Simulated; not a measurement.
# ZnTi, PBE: a self-consistent calculation at fixed positions

Program: an electronic-structure code (development build), plane waves with its own PAW datasets. The cell is a known structure type with other elements put in, then strained and with its atoms displaced. It was generated, and needn't be a real material.

## Input

Lengths are in Å, energies in eV and positions fractional. Keys for the starting density, mixing and convergence are left out.

```yaml
crystal:
  lattice:
    - [2.752652, -0.001409, 0.00011]
    - [-0.001409, 2.747952, -0.000823]
    - [0.000148, -0.001106, 3.682114]
  atoms:
    - { symbol: Zn, position: [0.065837, 0.051284, 0.986875] }
    - { symbol: Ti, position: [0.466983, 0.536424, 0.497386] }
kpoints:
  mp_grid: { grid: [6, 7, 5], shift: [0.5, 0.0, 0.5] }
magnetization:
  spin_polarized: false
scf:
  occupations: { method: fermi_dirac }
  lower_state_search: "off"
hamiltonian:
  pseudopotentials: { kind: paw }
  xc: pbe
basis:
  ecutwfc: 420
```

## Result

- Free energy: -5818.7513 eV per cell, -2909.3757 eV per atom (its zero depends on the PAW datasets)
- Energy extrapolated to zero smearing: -5818.7143 eV per cell
- Valence electrons: 24
- k-points at the start of the run: 105
- Spin: not polarised

Electrons near each atom are the smooth valence density's integral over a sphere (radii in Å: Zn 1.40, Ti 1.40). The spheres may overlap, only waves up to 11 Å⁻¹ are summed, and the values aren't ionic charges.

| Atom | Electrons |
|---|---|
| Zn 1 | 11.79 |
| Ti 2 | 11.16 |

Long-wave Fourier components of the smooth valence density, as its integral over the cell times exp(-iG·r), in electrons:

| h k l | d, Å | Re | Im |
|---|---|---|---|
| 0 0 1 | 3.682 | 0.83 | 0.64 |
| 1 0 0 | 2.753 | 0.75 | -4.66 |
| 0 1 0 | 2.748 | 1.04 | -1.02 |
| 1 0 1 | 2.205 | 11.7 | -1.03 |
| 1 0 -1 | 2.205 | 11.3 | -2.23 |
| 0 1 -1 | 2.203 | 11.5 | -4.00 |
| 0 1 1 | 2.202 | 11.9 | -2.76 |
| 1 -1 0 | 1.946 | 10.3 | 1.38 |
| 1 1 0 | 1.944 | 9.18 | -4.25 |
| 0 0 2 | 1.841 | 10.2 | 1.10 |
| 1 -1 1 | 1.721 | 1.99 | -1.76 |
| 1 -1 -1 | 1.720 | 1.84 | -2.53 |
| 1 1 -1 | 1.719 | -0.14 | -3.85 |
| 1 1 1 | 1.719 | 0.46 | -3.31 |

This state isn't known to be the ground state.
